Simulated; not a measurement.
# Be4Pd5S, a composed functional: a self-consistent calculation at fixed positions

Program: an electronic-structure code (development build), plane waves with its own PAW datasets. The cell is a stack of two films. It was generated, and needn't be a real material.

## Input

Lengths are in Å, energies in eV and positions fractional. Keys for the starting density, mixing and convergence are left out.

```yaml
crystal:
  lattice:
    - [4.034452, -0.015217, -0.066158]
    - [0.011175, -2.999091, 0.033048]
    - [-0.191438, -0.130214, 11.233631]
  atoms:
    - { symbol: Be, position: [0.96495, 0.947151, 0.099551] }
    - { symbol: Be, position: [0.468642, 0.906638, 0.282311] }
    - { symbol: Be, position: [0.90523, 0.983679, 0.446999] }
    - { symbol: Be, position: [0.427758, 0.999612, 0.629333] }
    - { symbol: Pd, position: [0.514125, 0.430841, 0.083265] }
    - { symbol: Pd, position: [0.93581, 0.481217, 0.246512] }
    - { symbol: Pd, position: [0.491744, 0.50712, 0.445247] }
    - { symbol: Pd, position: [0.973566, 0.491058, 0.623752] }
    - { symbol: Pd, position: [0.324986, 0.488087, 0.901926] }
    - { symbol: S, position: [0.834428, 0.007035, 0.780365] }
kpoints:
  mp_grid: { grid: [5, 6, 2], shift: [0.5, 0.0, 0.0] }
magnetization:
  spin_polarized: false
scf:
  occupations: { method: cold, width: 0.0312 }
  lower_state_search: "off"
hamiltonian:
  pseudopotentials: { kind: paw }
  xc: { exchange: slater, correlation: pbe }
total_charge: 2
basis:
  ecutwfc: 420
```

## Result

- Free energy: -35184.7870 eV per cell, -3518.4787 eV per atom (its zero depends on the PAW datasets)
- Energy extrapolated to zero smearing: -35184.7866 eV per cell
- Valence electrons: 102
- k-points at the start of the run: 32
- Spin: not polarised

Electrons near each atom are the smooth valence density's integral over a sphere (radii in Å: Be 1.31, Pd 1.40, S 1.32). The spheres may overlap, only waves up to 11 Å⁻¹ are summed, and the values aren't ionic charges.

| Atom | Electrons |
|---|---|
| Be 1 | 1.95 |
| Be 2 | 1.92 |
| Be 3 | 1.91 |
| Be 4 | 1.71 |
| Pd 5 | 17.53 |
| Pd 6 | 17.36 |
| Pd 7 | 17.32 |
| Pd 8 | 17.36 |
| Pd 9 | 17.14 |
| S 10 | 5.06 |

Long-wave Fourier components of the smooth valence density, as its integral over the cell times exp(-iG·r), in electrons:

| h k l | d, Å | Re | Im |
|---|---|---|---|
| 0 0 1 | 11.227 | 0.09 | -6.29 |
| 0 0 2 | 5.613 | 5.64 | -4.69 |
| 1 0 0 | 4.033 | -5.81 | -0.70 |
| 1 0 -1 | 3.836 | -20.8 | -15.0 |
| 1 0 1 | 3.755 | -3.51 | -3.10 |
| 0 0 3 | 3.742 | -3.68 | 7.96 |
| 1 0 -2 | 3.329 | -41.9 | 4.41 |
| 1 0 2 | 3.224 | -15.9 | -24.5 |
| 0 1 0 | 2.998 | -52.2 | -6.76 |
| 0 1 1 | 2.913 | -1.75 | 2.70 |
| 0 1 -1 | 2.881 | 2.39 | -12.3 |
| 0 0 4 | 2.807 | -10.7 | 7.23 |
| 1 0 -3 | 2.790 | 5.88 | -28.6 |
| 1 0 3 | 2.698 | 17.9 | 32.8 |

This state isn't known to be the ground state.
